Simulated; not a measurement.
# Al3Zn4Ho2Br4, PBE: a self-consistent calculation at fixed positions

Program: an electronic-structure code (development build), plane waves with its own PAW datasets. The cell is a stack of two films. It was generated, and needn't be a real material.

## Input

Lengths are in Å, energies in eV and positions fractional. Keys for the starting density, mixing and convergence are left out.

```yaml
crystal:
  lattice:
    - [7.279804, 0.000351, -0.02775]
    - [0.000196, 4.107924, 0.022582]
    - [-0.042735, 0.062278, 11.256538]
  atoms:
    - { symbol: Al, position: [0.604341, 0.609363, 0.211486] }
    - { symbol: Al, position: [0.839163, 0.104933, 0.120143] }
    - { symbol: Zn, position: [0.037418, 0.5934, 0.038382] }
    - { symbol: Zn, position: [0.400378, 0.113911, 0.30094] }
    - { symbol: Al, position: [0.79236, 0.103791, 0.376581] }
    - { symbol: Ho, position: [0.356599, 0.103697, 0.060167] }
    - { symbol: Ho, position: [0.078254, 0.607778, 0.276796] }
    - { symbol: Zn, position: [0.940261, 0.640917, 0.55553] }
    - { symbol: Zn, position: [0.207503, 0.151894, 0.830978] }
    - { symbol: Br, position: [0.693329, 0.138403, 0.559175] }
    - { symbol: Br, position: [0.950473, 0.649946, 0.830939] }
    - { symbol: Br, position: [0.197256, 0.149523, 0.556326] }
    - { symbol: Br, position: [0.460792, 0.638748, 0.828392] }
kpoints:
  mp_grid: { grid: [3, 5, 2], shift: [0.5, 0.0, 0.5] }
magnetization:
  spin_polarized: false
scf:
  occupations: { method: fermi_dirac }
  lower_state_search: "off"
hamiltonian:
  pseudopotentials: { kind: paw }
  xc: pbe
basis:
  ecutwfc: 420
```

## Result

- Free energy: -48658.1466 eV per cell, -3742.9344 eV per atom (its zero depends on the PAW datasets)
- Energy extrapolated to zero smearing: -48657.3951 eV per cell
- Valence electrons: 127
- k-points at the start of the run: 15
- Spin: not polarised

Electrons near each atom are the smooth valence density's integral over a sphere (radii in Å: Al 1.40, Zn 1.40, Ho 1.40, Br 1.40). The spheres may overlap, only waves up to 11 Å⁻¹ are summed, and the values aren't ionic charges.

| Atom | Electrons |
|---|---|
| Al 1 | 1.91 |
| Al 2 | 1.92 |
| Zn 3 | 11.36 |
| Zn 4 | 11.19 |
| Al 5 | 2.16 |
| Ho 6 | 18.94 |
| Ho 7 | 18.96 |
| Zn 8 | 10.96 |
| Zn 9 | 10.98 |
| Br 10 | 6.20 |
| Br 11 | 6.09 |
| Br 12 | 6.01 |
| Br 13 | 6.01 |

Long-wave Fourier components of the smooth valence density, as its integral over the cell times exp(-iG·r), in electrons:

| h k l | d, Å | Re | Im |
|---|---|---|---|
| 0 0 1 | 11.256 | 12.5 | -17.1 |
| 1 0 0 | 7.280 | 19.8 | -34.0 |
| 1 0 -1 | 6.134 | 1.17 | -20.8 |
| 1 0 1 | 6.091 | -17.6 | -20.7 |
| 0 0 2 | 5.628 | 0.11 | -1.81 |
| 1 0 -2 | 4.469 | -5.78 | 8.10 |
| 1 0 2 | 4.436 | 7.05 | 6.60 |
| 0 1 0 | 4.108 | -0.12 | -1.67 |
| 0 1 1 | 3.873 | 6.73 | -2.56 |
| 0 1 -1 | 3.845 | 2.50 | -7.07 |
| 0 0 3 | 3.752 | 2.12 | 12.3 |
| 2 0 0 | 3.640 | 14.6 | 7.99 |
| 1 1 0 | 3.578 | -48.2 | 15.1 |
| 1 -1 0 | 3.577 | -18.8 | -40.1 |

This state isn't known to be the ground state.
